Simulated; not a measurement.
# Zr2Te2Ge2Ni2Si6Y2, RPBE: a self-consistent calculation at fixed positions

Program: an electronic-structure code (development build), plane waves with its own PAW datasets. The cell is a stack of two films. It was generated, and needn't be a real material.

## Input

Lengths are in Å, energies in eV and positions fractional. Keys for the starting density, mixing and convergence are left out.

```yaml
crystal:
  lattice:
    - [4.018308, 0.055419, -0.055023]
    - [0.054974, 3.93693, 0.072749]
    - [-0.273845, 0.364997, 20.092327]
  atoms:
    - { symbol: Zr, position: [0.597279, 0.231511, 0.315592] }
    - { symbol: Zr, position: [0.135447, 0.756838, 0.109904] }
    - { symbol: Te, position: [0.626454, 0.253588, 0.049573] }
    - { symbol: Te, position: [0.127545, 0.735039, 0.369719] }
    - { symbol: Ge, position: [0.649226, 0.750024, 0.214398] }
    - { symbol: Ge, position: [0.140619, 0.254341, 0.213609] }
    - { symbol: Ni, position: [0.431351, 0.914215, 0.554285], spin: 2.0 }
    - { symbol: Si, position: [0.928159, 0.877959, 0.500698] }
    - { symbol: "Y", position: [0.919782, 0.396338, 0.616607] }
    - { symbol: Si, position: [0.416006, 0.399853, 0.49301] }
    - { symbol: Si, position: [0.432758, 0.410456, 0.746108] }
    - { symbol: Ni, position: [0.432281, 0.403436, 0.868726], spin: 2.0 }
    - { symbol: Si, position: [0.422089, 0.907554, 0.681534] }
    - { symbol: "Y", position: [0.931819, 0.910716, 0.797795] }
    - { symbol: Si, position: [0.932604, 0.403506, 0.922419] }
    - { symbol: Si, position: [0.446837, 0.923125, 0.91593] }
kpoints:
  mp_grid: { grid: [5, 5, 1], shift: [0.0, 0.0, 0.0] }
magnetization:
  spin_polarized: true
scf:
  occupations: { method: cold, width: 0.2586 }
hamiltonian:
  pseudopotentials: { kind: paw }
  xc: rpbe
basis:
  ecutwfc: 420
```

## Result

- Free energy: -54200.8051 eV per cell, -3387.5503 eV per atom (its zero depends on the PAW datasets)
- Energy extrapolated to zero smearing: -54200.8035 eV per cell
- Valence electrons: 166
- k-points at the start of the run: 13
- Spin: collinear, with every site's spin moment under 0.01 μB

Electrons near each atom are the smooth valence density's integral over a sphere (radii in Å: Zr 1.40, Te 1.40, Ge 1.40, Ni 1.38, Si 1.40, Y 1.40). The spheres may overlap, only waves up to 11 Å⁻¹ are summed, and the values aren't ionic charges.

| Atom | Electrons |
|---|---|
| Zr 1 | 10.01 |
| Zr 2 | 9.91 |
| Te 3 | 14.14 |
| Te 4 | 14.19 |
| Ge 5 | 12.94 |
| Ge 6 | 12.95 |
| Ni 7 | 18.09 |
| Si 8 | 3.38 |
| Y 9 | 8.88 |
| Si 10 | 3.31 |
| Si 11 | 3.53 |
| Ni 12 | 18.29 |
| Si 13 | 3.50 |
| Y 14 | 8.93 |
| Si 15 | 3.31 |
| Si 16 | 3.53 |

Long-wave Fourier components of the smooth valence density, as its integral over the cell times exp(-iG·r), in electrons:

| h k l | d, Å | Re | Im |
|---|---|---|---|
| 0 0 1 | 20.076 | 2.58 | -14.0 |
| 0 0 2 | 10.038 | -8.49 | -2.74 |
| 0 0 3 | 6.692 | -18.7 | 22.6 |
| 0 0 4 | 5.019 | -15.5 | -27.2 |
| 1 0 0 | 4.016 | -19.8 | -9.22 |
| 0 0 5 | 4.015 | 10.3 | -3.39 |
| 1 0 -1 | 3.959 | -5.41 | 17.4 |
| 0 1 0 | 3.934 | 0.47 | -1.41 |
| 1 0 1 | 3.917 | -4.33 | -1.32 |
| 0 1 1 | 3.888 | -9.25 | -22.3 |
| 0 1 -1 | 3.833 | -20.8 | -16.8 |
| 1 0 -2 | 3.765 | -20.6 | 1.30 |
| 0 1 2 | 3.710 | 9.06 | -13.3 |
| 1 0 2 | 3.693 | -5.94 | -5.86 |

This state isn't known to be the ground state.
